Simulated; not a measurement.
# Rh4B4Cu4, a composed functional: a self-consistent calculation at fixed positions

Program: an electronic-structure code (development build), plane waves with its own PAW datasets. The cell is a known structure type with other elements put in, then strained and with its atoms displaced. It was generated, and needn't be a real material.

## Input

Lengths are in Å, energies in eV and positions fractional. Keys for the starting density, mixing and convergence are left out.

```yaml
crystal:
  lattice:
    - [0.012111, 4.337549, 3.223204]
    - [0.057785, -4.315122, 3.19301]
    - [5.009838, -0.037282, -3.154399]
  atoms:
    - { symbol: Rh, position: [0.670652, 0.636585, 0.282876] }
    - { symbol: Rh, position: [0.348674, 0.366638, 0.717199] }
    - { symbol: Rh, position: [0.130084, 0.624439, 0.220631] }
    - { symbol: Rh, position: [0.357333, 0.909892, 0.768792] }
    - { symbol: B, position: [0.719022, 0.348103, 0.969195] }
    - { symbol: B, position: [0.356941, 0.762411, 0.067298] }
    - { symbol: B, position: [0.46138, 0.592201, 0.52936] }
    - { symbol: B, position: [0.070425, 0.944547, 0.49348] }
    - { symbol: Cu, position: [0.890101, 0.528431, 0.729543] }
    - { symbol: Cu, position: [0.811146, 0.151663, 0.284274] }
    - { symbol: Cu, position: [0.913699, 0.061483, 0.772106] }
    - { symbol: Cu, position: [0.316996, 0.108262, 0.22707] }
kpoints:
  mp_grid: { grid: [4, 4, 4], shift: [0.0, 0.5, 0.0] }
magnetization:
  spin_polarized: false
scf:
  occupations: { method: gaussian, width: 0.0104 }
  lower_state_search: "off"
hamiltonian:
  pseudopotentials: { kind: paw }
  xc: { exchange: rpw86, correlation: none }
basis:
  ecutwfc: 420
```

## Result

- Free energy: -52602.0464 eV per cell, -4383.5039 eV per atom (its zero depends on the PAW datasets)
- Energy extrapolated to zero smearing: -52602.0463 eV per cell
- Valence electrons: 156
- k-points at the start of the run: 32
- Spin: not polarised

Electrons near each atom are the smooth valence density's integral over a sphere (radii in Å: Rh 1.40, B 1.15, Cu 1.40). The spheres may overlap, only waves up to 11 Å⁻¹ are summed, and the values aren't ionic charges.

| Atom | Electrons |
|---|---|
| Rh 1 | 16.74 |
| Rh 2 | 16.78 |
| Rh 3 | 16.97 |
| Rh 4 | 16.75 |
| B 5 | 3.16 |
| B 6 | 3.45 |
| B 7 | 3.11 |
| B 8 | 3.54 |
| Cu 9 | 18.72 |
| Cu 10 | 18.62 |
| Cu 11 | 18.69 |
| Cu 12 | 18.86 |

Long-wave Fourier components of the smooth valence density, as its integral over the cell times exp(-iG·r), in electrons:

| h k l | d, Å | Re | Im |
|---|---|---|---|
| 0 0 1 | 5.044 | -2.78 | 0.28 |
| 1 0 0 | 4.622 | 11.0 | -1.37 |
| 0 1 0 | 4.621 | 4.59 | -7.95 |
| 1 0 -1 | 4.581 | -3.27 | -15.5 |
| 0 1 -1 | 4.534 | 3.10 | 4.33 |
| 1 -1 0 | 4.326 | -5.37 | -6.98 |
| 1 -1 -1 | 3.301 | -5.99 | -6.73 |
| 1 -1 1 | 3.267 | -9.43 | 2.45 |
| 1 1 -1 | 3.208 | -3.20 | -1.42 |
| 0 1 1 | 2.844 | 5.01 | -3.62 |
| 1 0 1 | 2.833 | 0.83 | 3.15 |
| 1 0 -2 | 2.805 | 5.21 | -3.56 |
| 0 1 -2 | 2.783 | -8.05 | -1.53 |
| 1 1 0 | 2.733 | 0.67 | -9.11 |

This state isn't known to be the ground state.
